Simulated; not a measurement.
# Y6Si10, r2SCAN: a self-consistent calculation at fixed positions

Program: an electronic-structure code (development build), plane waves with its own PAW datasets. The cell is a known structure type with other elements put in, then strained and with its atoms displaced. It was generated, and needn't be a real material.

## Input

Lengths are in Å, energies in eV and positions fractional. Keys for the starting density, mixing and convergence are left out.

```yaml
crystal:
  lattice:
    - [-13.981228, 0.143821, -0.086699]
    - [0.042932, -4.211913, 0.168823]
    - [0.009684, 1.902757, 4.99123]
  atoms:
    - { symbol: "Y", position: [0.005601, 0.748521, 0.442662] }
    - { symbol: Si, position: [0.835355, 0.300451, 0.57895] }
    - { symbol: Si, position: [0.15785, 0.33617, 0.568943] }
    - { symbol: Si, position: [0.647047, 0.871933, 0.764754] }
    - { symbol: Si, position: [0.357485, 0.878463, 0.782385] }
    - { symbol: Si, position: [0.499321, 0.699084, 0.522314] }
    - { symbol: Si, position: [0.006055, 0.447969, 0.835357] }
    - { symbol: "Y", position: [0.353197, 0.189005, 0.426507] }
    - { symbol: "Y", position: [0.642632, 0.248334, 0.387525] }
    - { symbol: "Y", position: [0.494731, 0.54147, 0.034868] }
    - { symbol: "Y", position: [0.852414, 0.043109, 0.026274] }
    - { symbol: "Y", position: [0.151925, 0.025362, 0.981104] }
    - { symbol: Si, position: [0.705083, 0.494649, 0.936311] }
    - { symbol: Si, position: [0.296937, 0.497442, 0.920272] }
    - { symbol: Si, position: [0.78482, 0.654665, 0.41038] }
    - { symbol: Si, position: [0.217763, 0.709394, 0.470605] }
kpoints:
  mp_grid: { grid: [2, 5, 4], shift: [0.5, 0.5, 0.5] }
magnetization:
  spin_polarized: false
scf:
  occupations: { method: gaussian, width: 0.0138 }
  lower_state_search: "off"
hamiltonian:
  pseudopotentials: { kind: paw }
  xc: r2scan
basis:
  ecutwfc: 500
```

## Result

- Free energy: -29551.5811 eV per cell, -1846.9738 eV per atom (its zero depends on the PAW datasets)
- Energy extrapolated to zero smearing: -29551.5806 eV per cell
- Valence electrons: 106
- k-points at the start of the run: 20
- Spin: not polarised

Electrons near each atom are the smooth valence density's integral over a sphere (radii in Å: Y 1.40, Si 1.40). The spheres may overlap, only waves up to 11 Å⁻¹ are summed, and the values aren't ionic charges.

| Atom | Electrons |
|---|---|
| Y 1 | 8.94 |
| Si 2 | 3.70 |
| Si 3 | 3.91 |
| Si 4 | 3.65 |
| Si 5 | 3.86 |
| Si 6 | 3.70 |
| Si 7 | 3.39 |
| Y 8 | 9.18 |
| Y 9 | 9.18 |
| Y 10 | 9.09 |
| Y 11 | 8.97 |
| Y 12 | 9.01 |
| Si 13 | 3.62 |
| Si 14 | 3.74 |
| Si 15 | 3.76 |
| Si 16 | 3.88 |

Long-wave Fourier components of the smooth valence density, as its integral over the cell times exp(-iG·r), in electrons:

| h k l | d, Å | Re | Im |
|---|---|---|---|
| 1 0 0 | 13.978 | -1.77 | -1.07 |
| 2 0 0 | 6.989 | -0.77 | -0.14 |
| 0 0 1 | 5.063 | -2.32 | -3.60 |
| 1 0 -1 | 4.778 | -2.92 | -2.10 |
| 1 0 1 | 4.744 | 4.73 | 4.05 |
| 3 0 0 | 4.660 | -0.06 | -1.28 |
| 2 0 -1 | 4.122 | -0.87 | 2.52 |
| 2 0 1 | 4.079 | 0.43 | -1.68 |
| 0 1 0 | 3.995 | 2.19 | -3.70 |
| 1 -1 0 | 3.865 | 8.15 | -8.42 |
| 1 1 0 | 3.818 | 11.3 | 3.94 |
| 0 1 -1 | 3.775 | 8.14 | 2.14 |
| 1 -1 1 | 3.657 | 5.43 | 12.9 |
| 1 1 -1 | 3.632 | 6.32 | -7.45 |

This state isn't known to be the ground state.
